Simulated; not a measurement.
# DyTe, PBE: a self-consistent calculation at fixed positions

Program: an electronic-structure code (development build), plane waves with its own PAW datasets. The cell matches entry 9008626 of the Crystallography Open Database, at 0.977 times its volume per atom.

## Input

Lengths are in Å, energies in eV and positions fractional. Keys for the starting density, mixing and convergence are left out.

```yaml
crystal:
  lattice:
    - [0.0, 3.022274, 3.022274]
    - [3.022274, 0.0, 3.022274]
    - [3.022274, 3.022274, 0.0]
  atoms:
    - { symbol: Dy, position: [0.0, 0.0, 0.0] }
    - { symbol: Te, position: [0.5, 0.5, 0.5] }
kpoints:
  mp_grid: { grid: [5, 5, 5], shift: [0.0, 0.0, 0.0] }
magnetization:
  spin_polarized: false
scf:
  occupations: { method: fermi_dirac }
  lower_state_search: "off"
hamiltonian:
  pseudopotentials: { kind: paw }
  xc: pbe
basis:
  ecutwfc: 420
```

## Result

- Free energy: -17584.8993 eV per cell, -8792.4497 eV per atom (its zero depends on the PAW datasets)
- Energy extrapolated to zero smearing: -17584.5153 eV per cell
- Valence electrons: 36
- k-points at the start of the run: 10
- Spin: not polarised

Electrons near each atom are the smooth valence density's integral over a sphere (radii in Å: Dy 1.40, Te 1.40). The spheres may overlap, only waves up to 11 Å⁻¹ are summed, and the values aren't ionic charges.

| Atom | Electrons |
|---|---|
| Dy 1 | 17.98 |
| Te 2 | 14.34 |

Long-wave Fourier components of the smooth valence density, as its integral over the cell times exp(-iG·r), in electrons:

| h k l | d, Å | Re | Im |
|---|---|---|---|
| 0 1 0 | 3.490 | 3.33 | 0.00 |
| 1 0 0 | 3.490 | 3.33 | 0.00 |
| 0 0 1 | 3.490 | 3.33 | 0.00 |
| 1 1 1 | 3.490 | 3.33 | 0.00 |
| 0 1 1 | 3.022 | 22.2 | 0.00 |
| 1 0 1 | 3.022 | 22.2 | 0.00 |
| 1 1 0 | 3.022 | 22.2 | 0.00 |
| 1 -1 0 | 2.137 | 15.9 | 0.00 |
| 0 1 -1 | 2.137 | 15.9 | 0.00 |
| 1 0 -1 | 2.137 | 15.9 | 0.00 |
| 1 2 1 | 2.137 | 15.9 | 0.00 |
| 2 1 1 | 2.137 | 15.9 | 0.00 |
| 1 1 2 | 2.137 | 15.9 | 0.00 |
| 0 2 1 | 1.823 | 2.53 | 0.00 |

This state isn't known to be the ground state.
